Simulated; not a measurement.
# Co2Sb2S2, PBE: a self-consistent calculation at fixed positions

Program: an electronic-structure code (development build), plane waves with its own PAW datasets. The cell is strained, with displaced atoms. It was generated, and needn't be a real material.

## Input

Lengths are in Å, energies in eV and positions fractional. Keys for the starting density, mixing and convergence are left out.

```yaml
crystal:
  lattice:
    - [4.863496, -0.012572, -0.049716]
    - [-0.015098, 5.92802, 0.058041]
    - [-0.03681, 0.035784, 3.792616]
  atoms:
    - { symbol: Co, position: [0.257821, 0.004021, 0.99915] }
    - { symbol: Co, position: [0.729602, 0.499759, 0.531962] }
    - { symbol: Sb, position: [0.035978, 0.371544, 0.005894] }
    - { symbol: Sb, position: [0.949027, 0.892577, 0.496228] }
    - { symbol: S, position: [0.480637, 0.638711, 0.001461] }
    - { symbol: S, position: [0.533917, 0.139892, 0.534315] }
kpoints:
  mp_grid: { grid: [4, 3, 5], shift: [0.0, 0.5, 0.0] }
magnetization:
  spin_polarized: false
scf:
  occupations: { method: fermi_dirac }
  lower_state_search: "off"
hamiltonian:
  pseudopotentials: { kind: paw }
  xc: pbe
basis:
  ecutwfc: 420
```

## Result

- Free energy: -25027.1378 eV per cell, -4171.1896 eV per atom (its zero depends on the PAW datasets)
- Energy extrapolated to zero smearing: -25027.1175 eV per cell
- Valence electrons: 76
- k-points at the start of the run: 31
- Spin: not polarised

Electrons near each atom are the smooth valence density's integral over a sphere (radii in Å: Co 1.39, Sb 1.40, S 1.32). The spheres may overlap, only waves up to 11 Å⁻¹ are summed, and the values aren't ionic charges.

| Atom | Electrons |
|---|---|
| Co 1 | 16.94 |
| Co 2 | 16.96 |
| Sb 3 | 13.17 |
| Sb 4 | 13.18 |
| S 5 | 5.32 |
| S 6 | 5.37 |

Long-wave Fourier components of the smooth valence density, as its integral over the cell times exp(-iG·r), in electrons:

| h k l | d, Å | Re | Im |
|---|---|---|---|
| 0 1 0 | 5.927 | 1.09 | -1.67 |
| 1 0 0 | 4.863 | 11.6 | 1.35 |
| 0 0 1 | 3.792 | 0.37 | 2.98 |
| 1 -1 0 | 3.768 | 5.03 | -21.7 |
| 1 1 0 | 3.751 | -1.31 | -24.0 |
| 0 1 1 | 3.222 | 8.87 | -10.6 |
| 0 1 -1 | 3.167 | 8.18 | -6.43 |
| 1 0 -1 | 3.019 | 3.69 | -29.3 |
| 0 2 0 | 2.964 | 25.7 | 11.7 |
| 1 0 1 | 2.962 | -1.48 | -31.6 |
| 1 -1 -1 | 2.710 | -13.5 | 12.6 |
| 1 1 -1 | 2.671 | -12.9 | -14.8 |
| 1 1 1 | 2.662 | -8.80 | -14.3 |
| 1 -1 1 | 2.637 | -7.52 | 11.9 |

This state isn't known to be the ground state.
